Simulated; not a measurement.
# VCs2F6, PBE +U: a self-consistent calculation at fixed positions

Program: an electronic-structure code (development build), plane waves with its own PAW datasets. The cell is a known structure type with other elements put in, at an estimated volume. It was generated, and needn't be a real material.

## Input

Lengths are in Å, energies in eV and positions fractional. Keys for the starting density, mixing and convergence are left out.

```yaml
crystal:
  lattice:
    - [6.155424, 0.0, 0.0]
    - [-3.077712, 5.330758, 0.0]
    - [0.0, 0.0, 4.957628]
  atoms:
    - { symbol: V, position: [0.0, 0.0, 0.0], spin: 2.0 }
    - { symbol: Cs, position: [0.6667, 0.3333, 0.3072], spin: 0.0 }
    - { symbol: Cs, position: [0.3333, 0.6667, 0.6928], spin: 0.0 }
    - { symbol: F, position: [0.144, 0.856, 0.2083], spin: 0.0 }
    - { symbol: F, position: [0.144, 0.288, 0.2083], spin: 0.0 }
    - { symbol: F, position: [0.712, 0.856, 0.2083], spin: 0.0 }
    - { symbol: F, position: [0.856, 0.144, 0.7917], spin: 0.0 }
    - { symbol: F, position: [0.288, 0.144, 0.7917], spin: 0.0 }
    - { symbol: F, position: [0.856, 0.712, 0.7917], spin: 0.0 }
kpoints:
  mp_grid: { grid: [4, 4, 4], shift: [0.0, 0.0, 0.0] }
magnetization:
  spin_polarized: true
  magnetic_field: -61.79
scf:
  occupations: { method: fermi_dirac }
hamiltonian:
  pseudopotentials: { kind: paw }
  xc: pbe
  hubbard:
    projectors: all-electron-ortho-atomic
    sites: [{ species: V, l: d, u_eff: 4.92 }]
basis:
  ecutwfc: 420
```

## Result

- Free energy: -19110.2484 eV per cell, -2123.3609 eV per atom (its zero depends on the PAW datasets)
- Energy extrapolated to zero smearing: -19110.2484 eV per cell
- Valence electrons: 73
- k-points at the start of the run: 24
- Spin: collinear
- Total spin moment of the cell: about -1.0 μB

Electrons near each atom are the smooth valence density's integral over a sphere (radii in Å: V 1.40, Cs 1.40, F 0.96). The spheres may overlap, only waves up to 11 Å⁻¹ are summed, and the values aren't ionic charges. The spin moments are the program's own, from other spheres that don't overlap.

| Atom | Electrons | Spin moment, μB |
|---|---|---|
| V 1 | 13.76 | -0.79 |
| Cs 2 | 6.70 | 0.00 |
| Cs 3 | 6.70 | 0.00 |
| F 4 | 6.73 | -0.01 |
| F 5 | 6.73 | 0.01 |
| F 6 | 6.73 | 0.01 |
| F 7 | 6.73 | -0.01 |
| F 8 | 6.73 | 0.01 |
| F 9 | 6.73 | 0.01 |

Eigenvalues of the Hubbard occupation matrices (spin up; spin down):

- V 1 3d: 0.11 0.15 0.15 0.27 0.27; 0.17 0.18 0.29 0.30 0.99

Long-wave Fourier components of the smooth valence density, as the integral over the cell of the density times exp(-iG·r), in electrons:

| h k l | d, Å | Re | Im |
|---|---|---|---|
| 1 0 0 | 5.331 | 17.7 | 0.00 |
| 0 1 0 | 5.331 | 17.7 | 0.00 |
| 1 -1 0 | 5.331 | 17.7 | 0.00 |
| 0 0 1 | 4.958 | 16.4 | 0.00 |
| 1 0 1 | 3.630 | 13.3 | 0.00 |
| 1 0 -1 | 3.630 | 13.8 | 0.00 |
| 0 1 1 | 3.630 | 13.8 | 0.00 |
| 0 1 -1 | 3.630 | 13.3 | 0.00 |
| 1 -1 1 | 3.630 | 13.7 | 0.00 |
| 1 -1 -1 | 3.630 | 13.3 | 0.00 |
| 1 1 0 | 3.078 | 5.41 | 0.00 |
| 2 -1 0 | 3.078 | 5.32 | 0.00 |
| 1 -2 0 | 3.078 | 5.32 | 0.00 |
| 2 0 0 | 2.665 | -8.82 | 0.00 |

This state isn't known to be the ground state.
